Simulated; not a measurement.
# Cl4Ni2Ag2, PBE: a self-consistent calculation at fixed positions

Program: an electronic-structure code (development build), plane waves with its own PAW datasets. The cell is a known structure type with other elements put in, then strained and with its atoms displaced. It was generated, and needn't be a real material.

## Input

Lengths are in Å, energies in eV and positions fractional. Keys for the starting density, mixing and convergence are left out.

```yaml
crystal:
  lattice:
    - [6.989094, 0.001705, -0.226552]
    - [0.000816, 3.409299, 0.141846]
    - [-2.473382, 0.291417, 6.834269]
  atoms:
    - { symbol: Cl, position: [0.27286, 0.499231, 0.347254] }
    - { symbol: Cl, position: [0.714853, 0.045057, 0.154567] }
    - { symbol: Cl, position: [0.724838, 0.50302, 0.610523] }
    - { symbol: Cl, position: [0.32143, 0.987668, 0.850206] }
    - { symbol: Ni, position: [0.491118, 0.990723, 0.495936] }
    - { symbol: Ni, position: [0.497732, 0.476407, 0.042181] }
    - { symbol: Ag, position: [0.019154, 0.937621, 0.016484] }
    - { symbol: Ag, position: [0.039285, 0.584786, 0.552359] }
kpoints:
  mp_grid: { grid: [3, 5, 3], shift: [0.0, 0.5, 0.0] }
magnetization:
  spin_polarized: false
scf:
  occupations: { method: fermi_dirac }
  lower_state_search: "off"
hamiltonian:
  pseudopotentials: { kind: paw }
  xc: pbe
basis:
  ecutwfc: 420
```

## Result

- Free energy: -31179.1010 eV per cell, -3897.3876 eV per atom (its zero depends on the PAW datasets)
- Energy extrapolated to zero smearing: -31178.9828 eV per cell
- Valence electrons: 102
- k-points at the start of the run: 23
- Spin: not polarised

Electrons near each atom are the smooth valence density's integral over a sphere (radii in Å: Cl 1.28, Ni 1.38, Ag 1.40). The spheres may overlap, only waves up to 11 Å⁻¹ are summed, and the values aren't ionic charges.

| Atom | Electrons |
|---|---|
| Cl 1 | 6.29 |
| Cl 2 | 6.40 |
| Cl 3 | 6.31 |
| Cl 4 | 6.30 |
| Ni 5 | 17.62 |
| Ni 6 | 17.89 |
| Ag 7 | 17.82 |
| Ag 8 | 17.93 |

Long-wave Fourier components of the smooth valence density, as its integral over the cell times exp(-iG·r), in electrons:

| h k l | d, Å | Re | Im |
|---|---|---|---|
| 0 0 1 | 6.733 | -0.89 | -2.25 |
| 1 0 0 | 6.493 | -5.56 | -6.93 |
| 1 0 -1 | 5.893 | -0.89 | -5.82 |
| 1 0 1 | 3.991 | 2.06 | 8.25 |
| 1 0 -2 | 3.581 | -14.8 | 1.93 |
| 2 0 -1 | 3.472 | 3.43 | 2.76 |
| 0 1 0 | 3.400 | 0.84 | 10.1 |
| 0 0 2 | 3.366 | 47.3 | -17.7 |
| 2 0 0 | 3.246 | 39.5 | -6.32 |
| 0 1 1 | 3.144 | 1.30 | -5.55 |
| 1 1 0 | 3.051 | 3.06 | 13.3 |
| 1 -1 -1 | 3.006 | 36.4 | 4.28 |
| 1 -1 0 | 2.975 | -3.52 | -11.5 |
| 2 0 -2 | 2.947 | 57.7 | 7.81 |

This state isn't known to be the ground state.
